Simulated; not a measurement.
# Ni4Sb4Se4, a composed functional: a self-consistent calculation at fixed positions

Program: an electronic-structure code (development build), plane waves with its own PAW datasets. The cell matches entry 9012261 of the Crystallography Open Database, at 0.995 times its volume per atom.

## Input

Lengths are in Å, energies in eV and positions fractional. Keys for the starting density, mixing and convergence are left out.

```yaml
crystal:
  lattice:
    - [6.07740152, 0.0, 0.0]
    - [0.0, 6.07740152, 0.0]
    - [0.0, 0.0, 6.07740152]
  atoms:
    - { symbol: Ni, position: [0.9871, 0.9871, 0.9871] }
    - { symbol: Ni, position: [0.5129, 0.0129, 0.4871] }
    - { symbol: Ni, position: [0.4871, 0.5129, 0.0129] }
    - { symbol: Ni, position: [0.0129, 0.4871, 0.5129] }
    - { symbol: Sb, position: [0.6278, 0.6278, 0.6278] }
    - { symbol: Sb, position: [0.8722, 0.3722, 0.1278] }
    - { symbol: Sb, position: [0.1278, 0.8722, 0.3722] }
    - { symbol: Sb, position: [0.3722, 0.1278, 0.8722] }
    - { symbol: Se, position: [0.3784, 0.3784, 0.3784] }
    - { symbol: Se, position: [0.1216, 0.6216, 0.8784] }
    - { symbol: Se, position: [0.8784, 0.1216, 0.6216] }
    - { symbol: Se, position: [0.6216, 0.8784, 0.1216] }
kpoints:
  mp_grid: { grid: [3, 3, 3], shift: [0.0, 0.0, 0.0] }
magnetization:
  spin_polarized: false
scf:
  occupations: { method: gaussian, width: 0.2183 }
  lower_state_search: "off"
hamiltonian:
  pseudopotentials: { kind: paw }
  xc: { exchange: r2scan, correlation: pbe }
basis:
  ecutwfc: 500
```

## Result

- Free energy: -71287.9902 eV per cell, -5940.6659 eV per atom (its zero depends on the PAW datasets)
- Energy extrapolated to zero smearing: -71287.9111 eV per cell
- Valence electrons: 196
- k-points at the start of the run: 4
- Spin: not polarised

Electrons near each atom are the smooth valence density's integral over a sphere (radii in Å: Ni 1.38, Sb 1.40, Se 1.40). The spheres may overlap, only waves up to 11 Å⁻¹ are summed, and the values aren't ionic charges.

| Atom | Electrons |
|---|---|
| Ni 1 | 17.83 |
| Ni 2 | 17.83 |
| Ni 3 | 17.83 |
| Ni 4 | 17.83 |
| Sb 5 | 13.13 |
| Sb 6 | 13.13 |
| Sb 7 | 13.13 |
| Sb 8 | 13.13 |
| Se 9 | 15.19 |
| Se 10 | 15.19 |
| Se 11 | 15.19 |
| Se 12 | 15.19 |

Long-wave Fourier components of the smooth valence density, as its integral over the cell times exp(-iG·r), in electrons:

| h k l | d, Å | Re | Im |
|---|---|---|---|
| 0 1 1 | 4.297 | 0.00 | 8.58 |
| 0 1 -1 | 4.297 | 0.00 | 8.58 |
| 1 0 1 | 4.297 | 0.00 | 8.58 |
| 1 0 -1 | 4.297 | 0.00 | -8.58 |
| 1 1 0 | 4.297 | 0.00 | 8.58 |
| 1 -1 0 | 4.297 | 0.00 | 8.58 |
| 1 1 1 | 3.509 | 26.7 | 0.97 |
| 1 1 -1 | 3.509 | 26.7 | -0.97 |
| 1 -1 1 | 3.509 | 26.7 | -0.97 |
| 1 -1 -1 | 3.509 | 26.7 | 0.97 |
| 0 0 2 | 3.039 | 54.9 | 0.00 |
| 0 2 0 | 3.039 | 54.9 | 0.00 |
| 2 0 0 | 3.039 | 54.9 | 0.00 |
| 0 1 2 | 2.718 | 0.00 | 1.30 |

This state isn't known to be the ground state.
